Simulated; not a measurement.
# OsF6Cs, r2SCAN with spin-orbit coupling: a self-consistent calculation at fixed positions

Program: an electronic-structure code (development build), plane waves with its own PAW datasets. The cell is a known structure type with other elements put in, then strained and with its atoms displaced. It was generated, and needn't be a real material.

## Input

Lengths are in Å, energies in eV and positions fractional. Keys for the starting density, mixing and convergence are left out.

```yaml
crystal:
  lattice:
    - [5.0504, -0.034976, 0.027717]
    - [-0.665936, 5.07921, -0.028376]
    - [-0.599059, -0.745171, 4.963413]
  atoms:
    - { symbol: Os, position: [0.00116, 0.986723, 0.012975] }
    - { symbol: F, position: [0.722361, 0.774634, 0.090352] }
    - { symbol: F, position: [0.118395, 0.720402, 0.773131] }
    - { symbol: F, position: [0.785917, 0.110209, 0.693208] }
    - { symbol: F, position: [0.297317, 0.237016, 0.886399] }
    - { symbol: F, position: [0.883223, 0.290674, 0.199535] }
    - { symbol: F, position: [0.213412, 0.892724, 0.285511] }
    - { symbol: Cs, position: [0.495507, 0.503297, 0.508528] }
kpoints:
  mp_grid: { grid: [4, 4, 4], shift: [0.5, 0.5, 0.0] }
magnetization:
  noncollinear: true
  spin_orbit: true
scf:
  occupations: { method: fermi_dirac }
hamiltonian:
  pseudopotentials: { kind: paw_fr }
  xc: r2scan
basis:
  ecutwfc: 500
```

## Result

- Free energy: -21904.1176 eV per cell, -2738.0147 eV per atom (its zero depends on the PAW datasets)
- Energy extrapolated to zero smearing: -21904.0139 eV per cell
- Valence electrons: 67
- k-points at the start of the run: 32
- Spin: spinor wavefunctions, with every site's spin moment under 0.01 μB

Electrons near each atom are the smooth valence density's integral over a sphere (radii in Å: Os 1.40, F 0.96, Cs 1.40). The spheres may overlap, only waves up to 11 Å⁻¹ are summed, and the values aren't ionic charges.

| Atom | Electrons |
|---|---|
| Os 1 | 15.69 |
| F 2 | 6.81 |
| F 3 | 6.74 |
| F 4 | 6.68 |
| F 5 | 6.69 |
| F 6 | 6.73 |
| F 7 | 6.78 |
| Cs 8 | 6.73 |

Long-wave Fourier components of the smooth valence density, as its integral over the cell times exp(-iG·r), in electrons:

| h k l | d, Å | Re | Im |
|---|---|---|---|
| 0 1 0 | 5.014 | 15.1 | 0.94 |
| 0 0 1 | 4.963 | 16.0 | 0.22 |
| 1 0 0 | 4.958 | 15.9 | -0.11 |
| 0 1 -1 | 3.835 | 9.77 | 1.87 |
| 1 -1 0 | 3.834 | 11.2 | -1.34 |
| 1 0 -1 | 3.768 | 10.3 | 2.13 |
| 1 0 1 | 3.295 | 15.5 | -0.98 |
| 0 1 1 | 3.284 | 13.8 | -0.28 |
| 1 1 0 | 3.281 | 16.4 | 1.62 |
| 1 -1 1 | 3.056 | 12.2 | -1.24 |
| 1 -1 -1 | 3.013 | 14.3 | -1.14 |
| 1 1 -1 | 3.011 | 12.2 | 1.00 |
| 1 1 1 | 2.526 | -18.3 | -0.53 |
| 0 2 0 | 2.507 | -7.27 | 2.39 |

A later search on this cell and these settings reached a state 113 meV per atom lower, so the state above isn't the ground state.
